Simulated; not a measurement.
# V4O6, a composed functional: a self-consistent calculation at fixed positions

Program: an electronic-structure code (development build), plane waves with its own PAW datasets. The cell matches entry 1011066 of the Crystallography Open Database, at 1.000 times its volume per atom.

## Input

Lengths are in Å, energies in eV and positions fractional. Keys for the starting density, mixing and convergence are left out.

```yaml
crystal:
  lattice:
    - [5.46, 0.0, 0.0]
    - [3.22317, 4.40713, 0.0]
    - [3.22317, 1.63591, 4.09226]
  atoms:
    - { symbol: V, position: [0.1, 0.1, 0.1] }
    - { symbol: V, position: [0.4, 0.4, 0.4] }
    - { symbol: V, position: [0.9, 0.9, 0.9] }
    - { symbol: V, position: [0.6, 0.6, 0.6] }
    - { symbol: O, position: [0.7, 0.8, 0.25] }
    - { symbol: O, position: [0.25, 0.7, 0.8] }
    - { symbol: O, position: [0.8, 0.25, 0.7] }
    - { symbol: O, position: [0.3, 0.2, 0.75] }
    - { symbol: O, position: [0.75, 0.3, 0.2] }
    - { symbol: O, position: [0.2, 0.75, 0.3] }
kpoints:
  mp_grid: { grid: [3, 3, 3], shift: [0, 0, 0] }
magnetization:
  spin_polarized: false
scf:
  occupations: { method: fermi_dirac, width: 0.018 }
hamiltonian:
  pseudopotentials: { kind: paw }
  xc: { exchange: pbesol, correlation: pbesol, exx: { coeff: 0.358 } }
basis:
  ecutwfc: 420
```

## Result

The hybrid ran on the mesh above. Its free energy and density were then corrected to a 5×5×5 mesh, by adding the change that a PBEsol run showed between the two meshes.

- Free energy: -14934.6359 eV per cell, -1493.4636 eV per atom (its zero depends on the PAW datasets)
- Valence electrons: 88
- k-points at the start of the run: 6
- Spin: not polarised

Electrons near each atom are the smooth valence density's integral over a sphere (radii in Å: V 1.40, O 0.95). The spheres may overlap, only waves up to 11 Å⁻¹ are summed, and the values aren't ionic charges.

| Atom | Electrons |
|---|---|
| V 1 | 17.74 |
| V 2 | 17.74 |
| V 3 | 17.74 |
| V 4 | 17.74 |
| O 5 | 6.61 |
| O 6 | 6.61 |
| O 7 | 6.61 |
| O 8 | 6.61 |
| O 9 | 6.61 |
| O 10 | 6.61 |

Long-wave Fourier components of the smooth valence density, as its integral over the cell times exp(-iG·r), in electrons:

| h k l | d, Å | Re | Im |
|---|---|---|---|
| 0 1 1 | 3.649 | 20.8 | 0.00 |
| 1 0 1 | 3.649 | 20.8 | 0.00 |
| 1 1 0 | 3.649 | 20.8 | 0.00 |
| 1 1 2 | 2.705 | -32.3 | 0.00 |
| 1 2 1 | 2.705 | -32.3 | 0.00 |
| 2 1 1 | 2.705 | -32.3 | 0.00 |
| 0 1 -1 | 2.471 | 20.4 | 0.00 |
| 1 0 -1 | 2.471 | 20.4 | 0.00 |
| 1 -1 0 | 2.471 | 20.4 | 0.00 |
| 2 2 2 | 2.328 | -43.9 | 0.00 |
| 0 1 2 | 2.183 | -8.39 | 0.00 |
| 0 2 1 | 2.183 | 8.39 | 0.00 |
| 1 0 2 | 2.183 | 8.39 | 0.00 |
| 1 2 0 | 2.183 | -8.39 | 0.00 |

This state isn't known to be the ground state.
